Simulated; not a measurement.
# TiB2Ru3, r2SCAN: a self-consistent calculation at fixed positions

Program: an electronic-structure code (development build), plane waves with its own PAW datasets. The cell is a known structure type with other elements put in, then strained and with its atoms displaced. It was generated, and needn't be a real material.

## Input

Lengths are in Å, energies in eV and positions fractional. Keys for the starting density, mixing and convergence are left out.

```yaml
crystal:
  lattice:
    - [5.155653, 0.021084, 0.021437]
    - [-2.559567, 4.324838, 0.035083]
    - [0.011843, 0.029218, 2.840396]
  atoms:
    - { symbol: Ti, position: [0.008172, 0.991267, 0.023718] }
    - { symbol: B, position: [0.331845, 0.667087, 0.965694] }
    - { symbol: B, position: [0.651676, 0.320146, 0.003625] }
    - { symbol: Ru, position: [0.509887, 0.992715, 0.486964] }
    - { symbol: Ru, position: [0.493177, 0.485514, 0.520567] }
    - { symbol: Ru, position: [0.991807, 0.510169, 0.516594] }
kpoints:
  mp_grid: { grid: [4, 4, 6], shift: [0.5, 0.5, 0.5] }
magnetization:
  spin_polarized: false
scf:
  occupations: { method: fermi_dirac }
  lower_state_search: "off"
hamiltonian:
  pseudopotentials: { kind: paw }
  xc: r2scan
basis:
  ecutwfc: 500
```

## Result

- Free energy: -20489.8987 eV per cell, -3414.9831 eV per atom (its zero depends on the PAW datasets)
- Energy extrapolated to zero smearing: -20489.8293 eV per cell
- Valence electrons: 66
- k-points at the start of the run: 48
- Spin: not polarised

Electrons near each atom are the smooth valence density's integral over a sphere (radii in Å: Ti 1.40, B 1.15, Ru 1.40). The spheres may overlap, only waves up to 11 Å⁻¹ are summed, and the values aren't ionic charges.

| Atom | Electrons |
|---|---|
| Ti 1 | 10.89 |
| B 2 | 3.88 |
| B 3 | 3.95 |
| Ru 4 | 16.34 |
| Ru 5 | 16.23 |
| Ru 6 | 16.14 |

Long-wave Fourier components of the smooth valence density, as its integral over the cell times exp(-iG·r), in electrons:

| h k l | d, Å | Re | Im |
|---|---|---|---|
| 1 0 0 | 4.447 | -5.53 | 0.29 |
| 1 -1 0 | 4.415 | -5.28 | -1.72 |
| 0 1 0 | 4.335 | -5.11 | 0.66 |
| 0 0 1 | 2.840 | -18.0 | 0.65 |
| 2 -1 0 | 2.578 | 0.07 | -3.61 |
| 1 1 0 | 2.530 | 0.03 | 1.54 |
| 1 -2 0 | 2.512 | 0.07 | 2.74 |
| 1 0 1 | 2.413 | 12.6 | -1.42 |
| 0 1 1 | 2.398 | 12.3 | -3.28 |
| 1 -1 -1 | 2.392 | 12.4 | -0.07 |
| 1 -1 1 | 2.385 | 12.1 | -0.39 |
| 1 0 -1 | 2.374 | 12.0 | -0.31 |
| 0 1 -1 | 2.353 | 12.2 | 3.42 |
| 2 0 0 | 2.224 | 25.1 | -0.19 |

This state isn't known to be the ground state.
